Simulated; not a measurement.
# SiTm, PBE: a self-consistent calculation at fixed positions

Program: an electronic-structure code (development build), plane waves with its own PAW datasets. The cell is a known structure type with other elements put in, then strained and with its atoms displaced. It was generated, and needn't be a real material.

## Input

Lengths are in Å, energies in eV and positions fractional. Keys for the starting density, mixing and convergence are left out.

```yaml
crystal:
  lattice:
    - [3.362911, 0.012236, 0.009765]
    - [0.012236, 3.36462, 0.004172]
    - [0.009765, 0.004172, 3.292996]
  atoms:
    - { symbol: Si, position: [0.009649, 0.062117, 0.034802] }
    - { symbol: Tm, position: [0.490946, 0.38429, 0.566183] }
kpoints:
  mp_grid: { grid: [5, 5, 6], shift: [0.5, 0.5, 0.5] }
magnetization:
  spin_polarized: false
scf:
  occupations: { method: fermi_dirac }
  lower_state_search: "off"
hamiltonian:
  pseudopotentials: { kind: paw }
  xc: pbe
basis:
  ecutwfc: 420
```

## Result

- Free energy: -13547.0004 eV per cell, -6773.5002 eV per atom (its zero depends on the PAW datasets)
- Energy extrapolated to zero smearing: -13546.8607 eV per cell
- Valence electrons: 27
- k-points at the start of the run: 75
- Spin: not polarised

Electrons near each atom are the smooth valence density's integral over a sphere (radii in Å: Si 1.40, Tm 1.40). The spheres may overlap, only waves up to 11 Å⁻¹ are summed, and the values aren't ionic charges.

| Atom | Electrons |
|---|---|
| Si 1 | 3.53 |
| Tm 2 | 21.27 |

Long-wave Fourier components of the smooth valence density, as its integral over the cell times exp(-iG·r), in electrons:

| h k l | d, Å | Re | Im |
|---|---|---|---|
| 0 1 0 | 3.365 | -11.2 | -11.9 |
| 1 0 0 | 3.363 | -15.3 | -1.06 |
| 0 0 1 | 3.293 | -13.8 | 6.43 |
| 1 1 0 | 2.387 | 9.90 | 9.33 |
| 1 -1 0 | 2.370 | 10.9 | -8.20 |
| 1 0 1 | 2.360 | 12.8 | -4.78 |
| 0 1 1 | 2.356 | 13.0 | 3.86 |
| 0 1 -1 | 2.350 | 5.89 | 12.0 |
| 1 0 -1 | 2.346 | 12.1 | 6.08 |
| 1 1 1 | 1.938 | -10.6 | -4.01 |
| 1 1 -1 | 1.927 | -4.19 | -10.5 |
| 1 -1 1 | 1.926 | -5.33 | 9.93 |
| 1 -1 -1 | 1.921 | -10.9 | 2.77 |
| 0 2 0 | 1.682 | 0.97 | 9.54 |

This state isn't known to be the ground state.
